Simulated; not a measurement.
# SnAuMg, PBE: a self-consistent calculation at fixed positions

Program: an electronic-structure code (development build), plane waves with its own PAW datasets. The cell is strained, with displaced atoms. It was generated, and needn't be a real material.

## Input

Lengths are in Å, energies in eV and positions fractional. Keys for the starting density, mixing and convergence are left out.

```yaml
crystal:
  lattice:
    - [-0.047385, 3.140286, 3.122178]
    - [3.103406, -0.013048, 3.08784]
    - [3.139141, 3.141684, -0.048783]
  atoms:
    - { symbol: Sn, position: [0.98803, 0.006273, 0.024189] }
    - { symbol: Au, position: [0.252536, 0.228047, 0.2919] }
    - { symbol: Mg, position: [0.485535, 0.545975, 0.528786] }
kpoints:
  mp_grid: { grid: [5, 5, 5], shift: [0.0, 0.5, 0.0] }
magnetization:
  spin_polarized: false
scf:
  occupations: { method: fermi_dirac }
  lower_state_search: "off"
hamiltonian:
  pseudopotentials: { kind: paw }
  xc: pbe
basis:
  ecutwfc: 420
```

## Result

- Free energy: -21098.3228 eV per cell, -7032.7743 eV per atom (its zero depends on the PAW datasets)
- Energy extrapolated to zero smearing: -21098.3094 eV per cell
- Valence electrons: 43
- k-points at the start of the run: 63
- Spin: not polarised

Electrons near each atom are the smooth valence density's integral over a sphere (radii in Å: Sn 1.40, Au 1.40, Mg 1.40). The spheres may overlap, only waves up to 11 Å⁻¹ are summed, and the values aren't ionic charges.

| Atom | Electrons |
|---|---|
| Sn 1 | 12.41 |
| Au 2 | 18.14 |
| Mg 3 | 9.15 |

Long-wave Fourier components of the smooth valence density, as its integral over the cell times exp(-iG·r), in electrons:

| h k l | d, Å | Re | Im |
|---|---|---|---|
| 0 0 1 | 3.659 | -1.74 | -13.2 |
| 1 0 0 | 3.657 | 1.57 | -13.6 |
| 0 1 0 | 3.604 | 3.94 | -11.5 |
| 1 1 1 | 3.584 | 4.08 | 15.0 |
| 1 0 1 | 3.147 | 3.94 | 2.08 |
| 0 1 1 | 3.144 | 2.67 | -3.39 |
| 1 1 0 | 3.129 | 3.46 | -2.62 |
| 1 0 -1 | 2.248 | 19.9 | 5.06 |
| 1 -1 0 | 2.229 | 19.7 | 1.68 |
| 0 1 -1 | 2.224 | 19.5 | 3.22 |
| 1 1 2 | 2.220 | 18.5 | -8.06 |
| 2 1 1 | 2.214 | 19.9 | -3.26 |
| 1 2 1 | 2.189 | 18.6 | -4.67 |
| 1 -1 -1 | 1.910 | -0.68 | 4.67 |

This state isn't known to be the ground state.
